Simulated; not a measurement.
# Ni2MnSn, r2SCAN: a self-consistent calculation at fixed positions

Program: an electronic-structure code (development build), plane waves with its own PAW datasets. The cell is a known structure type with other elements put in, at an estimated volume. It was generated, and needn't be a real material.

## Input

Lengths are in Å, energies in eV and positions fractional. Keys for the starting density, mixing and convergence are left out.

```yaml
crystal:
  lattice:
    - [0.0, 3.0826323, 3.0826323]
    - [3.0826323, 0.0, 3.0826323]
    - [3.0826323, 3.0826323, 0.0]
  atoms:
    - { symbol: Ni, position: [0.25, 0.25, 0.25] }
    - { symbol: Ni, position: [0.75, 0.75, 0.75] }
    - { symbol: Mn, position: [0.0, 0.0, 0.0] }
    - { symbol: Sn, position: [0.5, 0.5, 0.5] }
kpoints:
  mp_grid: { grid: [5, 5, 5], shift: [0.0, 0.0, 0.0] }
magnetization:
  spin_polarized: false
scf:
  occupations: { method: gaussian, width: 0.0181 }
  lower_state_search: "off"
hamiltonian:
  pseudopotentials: { kind: paw }
  xc: r2scan
basis:
  ecutwfc: 500
```

## Result

- Free energy: -21631.2365 eV per cell, -5407.8091 eV per atom (its zero depends on the PAW datasets)
- Energy extrapolated to zero smearing: -21631.2356 eV per cell
- Valence electrons: 65
- k-points at the start of the run: 10
- Spin: not polarised

Electrons near each atom are the smooth valence density's integral over a sphere (radii in Å: Ni 1.38, Mn 1.40, Sn 1.40). The spheres may overlap, only waves up to 11 Å⁻¹ are summed, and the values aren't ionic charges.

| Atom | Electrons |
|---|---|
| Ni 1 | 17.70 |
| Ni 2 | 17.70 |
| Mn 3 | 14.22 |
| Sn 4 | 12.29 |

Long-wave Fourier components of the smooth valence density, as its integral over the cell times exp(-iG·r), in electrons:

| h k l | d, Å | Re | Im |
|---|---|---|---|
| 0 0 1 | 3.559 | 2.13 | 0.00 |
| 0 1 0 | 3.559 | 2.13 | 0.00 |
| 1 0 0 | 3.559 | 2.13 | 0.00 |
| 1 1 1 | 3.559 | 2.13 | 0.00 |
| 0 1 1 | 3.083 | -8.77 | 0.00 |
| 1 0 1 | 3.083 | -8.77 | 0.00 |
| 1 1 0 | 3.083 | -8.77 | 0.00 |
| 0 1 -1 | 2.180 | 36.4 | 0.00 |
| 1 0 -1 | 2.180 | 36.4 | 0.00 |
| 1 1 2 | 2.180 | 36.4 | 0.00 |
| 1 2 1 | 2.180 | 36.4 | 0.00 |
| 1 -1 0 | 2.180 | 36.4 | 0.00 |
| 2 1 1 | 2.180 | 36.4 | 0.00 |
| 0 1 2 | 1.859 | 2.19 | 0.00 |

This state isn't known to be the ground state.
